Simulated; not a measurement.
# BaSmGeH, r2SCAN: a self-consistent calculation at fixed positions

Program: an electronic-structure code (development build), plane waves with its own PAW datasets. The cell is a known structure type with other elements put in, then strained and with its atoms displaced. It was generated, and needn't be a real material.

## Input

Lengths are in Å, energies in eV and positions fractional. Keys for the starting density, mixing and convergence are left out.

```yaml
crystal:
  lattice:
    - [2.299711, 3.855598, -0.034708]
    - [-2.379865, 3.901875, -0.074772]
    - [0.048098, -0.075883, 5.765122]
  atoms:
    - { symbol: Ba, position: [0.005943, 0.975812, 0.007257] }
    - { symbol: Sm, position: [0.632622, 0.633206, 0.540752] }
    - { symbol: Ge, position: [0.327128, 0.308637, 0.453651] }
    - { symbol: H, position: [0.689441, 0.673141, 0.881178] }
kpoints:
  mp_grid: { grid: [5, 5, 3], shift: [0.5, 0.5, 0.5] }
magnetization:
  spin_polarized: false
scf:
  occupations: { method: gaussian, width: 0.0648 }
  lower_state_search: standard
hamiltonian:
  pseudopotentials: { kind: paw }
  xc: r2scan
basis:
  ecutwfc: 500
```

## Result

- Free energy: -18537.8524 eV per cell, -4634.4631 eV per atom (its zero depends on the PAW datasets)
- Energy extrapolated to zero smearing: -18537.8436 eV per cell
- Valence electrons: 41
- k-points at the start of the run: 38
- Spin: not polarised

Electrons near each atom are the smooth valence density's integral over a sphere (radii in Å: Ba 1.40, Sm 1.40, Ge 1.40, H 0.66). The spheres may overlap, only waves up to 11 Å⁻¹ are summed, and the values aren't ionic charges.

| Atom | Electrons |
|---|---|
| Ba 1 | 7.36 |
| Sm 2 | 13.93 |
| Ge 3 | 13.19 |
| H 4 | 0.70 |

Long-wave Fourier components of the smooth valence density, as its integral over the cell times exp(-iG·r), in electrons:

| h k l | d, Å | Re | Im |
|---|---|---|---|
| 0 0 1 | 5.763 | -17.1 | 0.05 |
| 0 1 0 | 4.042 | -6.66 | -0.86 |
| 1 0 0 | 3.971 | -7.74 | -1.32 |
| 1 1 0 | 3.877 | -4.01 | -2.25 |
| 0 1 -1 | 3.354 | 18.6 | 4.66 |
| 1 0 1 | 3.270 | 9.42 | 1.74 |
| 1 0 -1 | 3.270 | 19.3 | 3.09 |
| 0 1 1 | 3.266 | 8.16 | 2.53 |
| 1 1 -1 | 3.258 | 5.70 | 0.48 |
| 1 1 1 | 3.177 | 15.4 | 2.50 |
| 0 0 2 | 2.881 | 18.5 | 1.69 |
| 0 1 -2 | 2.378 | -10.6 | -1.81 |
| 1 1 -2 | 2.343 | 2.90 | 2.78 |
| 1 -1 0 | 2.339 | 17.1 | -1.33 |

This state isn't known to be the ground state.
